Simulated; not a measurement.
# Ge4In4, PBE: a self-consistent calculation at fixed positions

Program: an electronic-structure code (development build), plane waves with its own PAW datasets. The cell is a known structure type with other elements put in, then strained and with its atoms displaced. It was generated, and needn't be a real material.

## Input

Lengths are in Å, energies in eV and positions fractional. Keys for the starting density, mixing and convergence are left out.

```yaml
crystal:
  lattice:
    - [4.891835, -0.015716, 0.011646]
    - [-2.459528, 4.205504, 0.010995]
    - [0.025412, 0.042377, 10.681828]
  atoms:
    - { symbol: Ge, position: [0.322127, 0.690916, 0.640022] }
    - { symbol: Ge, position: [0.628749, 0.322142, 0.099157] }
    - { symbol: Ge, position: [0.312178, 0.596083, 0.880793] }
    - { symbol: Ge, position: [0.74736, 0.351055, 0.362789] }
    - { symbol: In, position: [0.327609, 0.636389, 0.240307] }
    - { symbol: In, position: [0.664186, 0.322075, 0.717516] }
    - { symbol: In, position: [0.969974, 0.959155, 0.010495] }
    - { symbol: In, position: [0.995295, 0.078715, 0.492847] }
kpoints:
  mp_grid: { grid: [4, 4, 2], shift: [0.0, 0.0, 0.0] }
magnetization:
  spin_polarized: false
scf:
  occupations: { method: fermi_dirac }
  lower_state_search: "off"
hamiltonian:
  pseudopotentials: { kind: paw }
  xc: pbe
basis:
  ecutwfc: 420
```

## Result

- Free energy: -39569.2394 eV per cell, -4946.1549 eV per atom (its zero depends on the PAW datasets)
- Energy extrapolated to zero smearing: -39569.1591 eV per cell
- Valence electrons: 108
- k-points at the start of the run: 20
- Spin: not polarised

Electrons near each atom are the smooth valence density's integral over a sphere (radii in Å: Ge 1.40, In 1.40). The spheres may overlap, only waves up to 11 Å⁻¹ are summed, and the values aren't ionic charges.

| Atom | Electrons |
|---|---|
| Ge 1 | 12.76 |
| Ge 2 | 12.67 |
| Ge 3 | 12.64 |
| Ge 4 | 12.73 |
| In 5 | 11.32 |
| In 6 | 11.34 |
| In 7 | 11.34 |
| In 8 | 11.36 |

Long-wave Fourier components of the smooth valence density, as its integral over the cell times exp(-iG·r), in electrons:

| h k l | d, Å | Re | Im |
|---|---|---|---|
| 0 0 1 | 10.681 | 1.69 | -0.13 |
| 0 0 2 | 5.341 | 1.46 | -5.27 |
| 1 -1 0 | 4.239 | -13.9 | 6.96 |
| 1 0 0 | 4.215 | -7.70 | 0.71 |
| 0 1 0 | 4.197 | -17.8 | -5.77 |
| 1 -1 1 | 3.940 | -0.72 | -5.46 |
| 1 -1 -1 | 3.939 | 16.1 | -3.43 |
| 1 0 1 | 3.932 | 6.37 | -5.79 |
| 0 1 1 | 3.917 | -12.2 | 4.17 |
| 1 0 -1 | 3.910 | -17.4 | 0.85 |
| 0 1 -1 | 3.896 | 7.20 | 4.83 |
| 0 0 3 | 3.561 | 11.8 | -3.80 |
| 1 0 2 | 3.322 | 21.4 | 13.2 |
| 1 -1 2 | 3.320 | 15.6 | 1.14 |

This state isn't known to be the ground state.
